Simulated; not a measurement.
# Mn2S2, a composed functional: a self-consistent calculation at fixed positions

Program: an electronic-structure code (development build), plane waves with its own PAW datasets. The cell is a known structure type with other elements put in, at an estimated volume. It was generated, and needn't be a real material.

## Input

Lengths are in Å, energies in eV and positions fractional. Keys for the starting density, mixing and convergence are left out.

```yaml
crystal:
  lattice:
    - [3.770595, 0.0, 0.0]
    - [-1.885297, 3.265434, 0.0]
    - [0.0, 0.0, 6.18179]
  atoms:
    - { symbol: Mn, position: [0.3333, 0.6667, 0.0], spin: 4.5 }
    - { symbol: Mn, position: [0.6666, 0.3333, 0.5], spin: -4.5 }
    - { symbol: S, position: [0.3333, 0.6667, 0.375], spin: 0.0 }
    - { symbol: S, position: [0.6666, 0.3333, 0.875], spin: 0.0 }
kpoints:
  mp_grid: { grid: [6, 6, 3], shift: [0, 0, 0] }
magnetization:
  spin_polarized: true
scf:
  occupations: { method: fermi_dirac, width: 0.0267 }
hamiltonian:
  pseudopotentials: { kind: paw }
  xc: { preset: r2scan0, exx: 0.215 }
basis:
  ecutwfc: 500
```

## Result

- Free energy: -9621.7017 eV per cell, -2405.4254 eV per atom (its zero depends on the PAW datasets)
- Energy extrapolated to zero smearing: -9621.7017 eV per cell
- Valence electrons: 42
- k-points at the start of the run: 34
- Spin: collinear
- Total spin moment of the cell: about 0.0 μB

Electrons near each atom are the smooth valence density's integral over a sphere (radii in Å: Mn 1.40, S 1.32). The spheres may overlap, only waves up to 11 Å⁻¹ are summed, and the values aren't ionic charges. The spin moments are the program's own, from other spheres that don't overlap.

| Atom | Electrons | Spin moment, μB |
|---|---|---|
| Mn 1 | 14.38 | 4.18 |
| Mn 2 | 14.38 | -4.18 |
| S 3 | 5.70 | -0.05 |
| S 4 | 5.70 | 0.05 |

Long-wave Fourier components of the smooth valence density, as its integral over the cell times exp(-iG·r), in electrons:

| h k l | d, Å | Re | Im |
|---|---|---|---|
| 0 1 0 | 3.265 | -13.9 | 0.00 |
| 1 0 0 | 3.265 | -13.9 | -0.01 |
| 1 -1 0 | 3.265 | -13.9 | -0.01 |
| 0 0 2 | 3.091 | 21.0 | 5.71 |
| 0 1 1 | 2.887 | 3.10 | 14.4 |
| 0 1 -1 | 2.887 | -3.10 | 14.4 |
| 1 0 1 | 2.887 | -3.10 | -14.4 |
| 1 0 -1 | 2.887 | 3.11 | -14.4 |
| 1 -1 1 | 2.887 | 3.10 | 14.4 |
| 1 -1 -1 | 2.887 | -3.11 | 14.4 |
| 0 1 2 | 2.245 | -8.46 | -1.28 |
| 0 1 -2 | 2.245 | -8.46 | 1.28 |
| 1 0 2 | 2.245 | -8.46 | -1.28 |
| 1 0 -2 | 2.245 | -8.46 | 1.28 |

This state isn't known to be the ground state.
